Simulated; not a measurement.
# P3Mo, a composed functional: a self-consistent calculation at fixed positions

Program: an electronic-structure code (development build), plane waves with its own PAW datasets. The cell is a known structure type with other elements put in, then strained and with its atoms displaced. It was generated, and needn't be a real material.

## Input

Lengths are in Å, energies in eV and positions fractional. Keys for the starting density, mixing and convergence are left out.

```yaml
crystal:
  lattice:
    - [4.398878, -0.013799, -0.011913]
    - [-0.013799, 4.359362, 0.010725]
    - [-0.011913, 0.010725, 4.360152]
  atoms:
    - { symbol: P, position: [0.486865, 0.016109, 0.002749] }
    - { symbol: P, position: [0.003269, 0.507902, 0.994129] }
    - { symbol: P, position: [0.01289, 0.001368, 0.510283] }
    - { symbol: Mo, position: [0.008569, 0.001682, 0.99327] }
kpoints:
  mp_grid: { grid: [4, 4, 4], shift: [0.0, 0.0, 0.0] }
magnetization:
  spin_polarized: false
scf:
  occupations: { method: fermi_dirac, width: 0.0242 }
  lower_state_search: "off"
hamiltonian:
  pseudopotentials: { kind: paw }
  xc:
    exchange: { pbe: { weight: 1.0, kappa: 1.22, mu: 0.2299 } }
    correlation: lda
basis:
  ecutwfc: 420
```

## Result

- Free energy: -7336.6167 eV per cell, -1834.1542 eV per atom (its zero depends on the PAW datasets)
- Energy extrapolated to zero smearing: -7336.6108 eV per cell
- Valence electrons: 29
- k-points at the start of the run: 36
- Spin: not polarised

Electrons near each atom are the smooth valence density's integral over a sphere (radii in Å: P 1.39, Mo 1.40). The spheres may overlap, only waves up to 11 Å⁻¹ are summed, and the values aren't ionic charges.

| Atom | Electrons |
|---|---|
| P 1 | 4.89 |
| P 2 | 4.90 |
| P 3 | 4.93 |
| Mo 4 | 14.04 |

Long-wave Fourier components of the smooth valence density, as its integral over the cell times exp(-iG·r), in electrons:

| h k l | d, Å | Re | Im |
|---|---|---|---|
| 1 0 0 | 4.399 | 13.5 | -1.13 |
| 0 0 1 | 4.360 | 13.5 | 0.71 |
| 0 1 0 | 4.359 | 13.5 | -0.28 |
| 1 -1 0 | 3.106 | 6.24 | -0.92 |
| 1 0 -1 | 3.105 | 6.19 | -1.10 |
| 0 1 1 | 3.090 | 6.19 | 0.23 |
| 1 0 1 | 3.088 | 6.22 | 0.07 |
| 1 1 0 | 3.087 | 6.18 | -0.54 |
| 0 1 -1 | 3.075 | 6.17 | -0.54 |
| 1 -1 -1 | 2.539 | 2.97 | -0.82 |
| 1 -1 1 | 2.521 | 3.01 | -0.13 |
| 1 1 -1 | 2.520 | 2.95 | -0.58 |
| 1 1 1 | 2.519 | 3.00 | 0.10 |
| 2 0 0 | 2.199 | 6.96 | -0.61 |

This state isn't known to be the ground state.
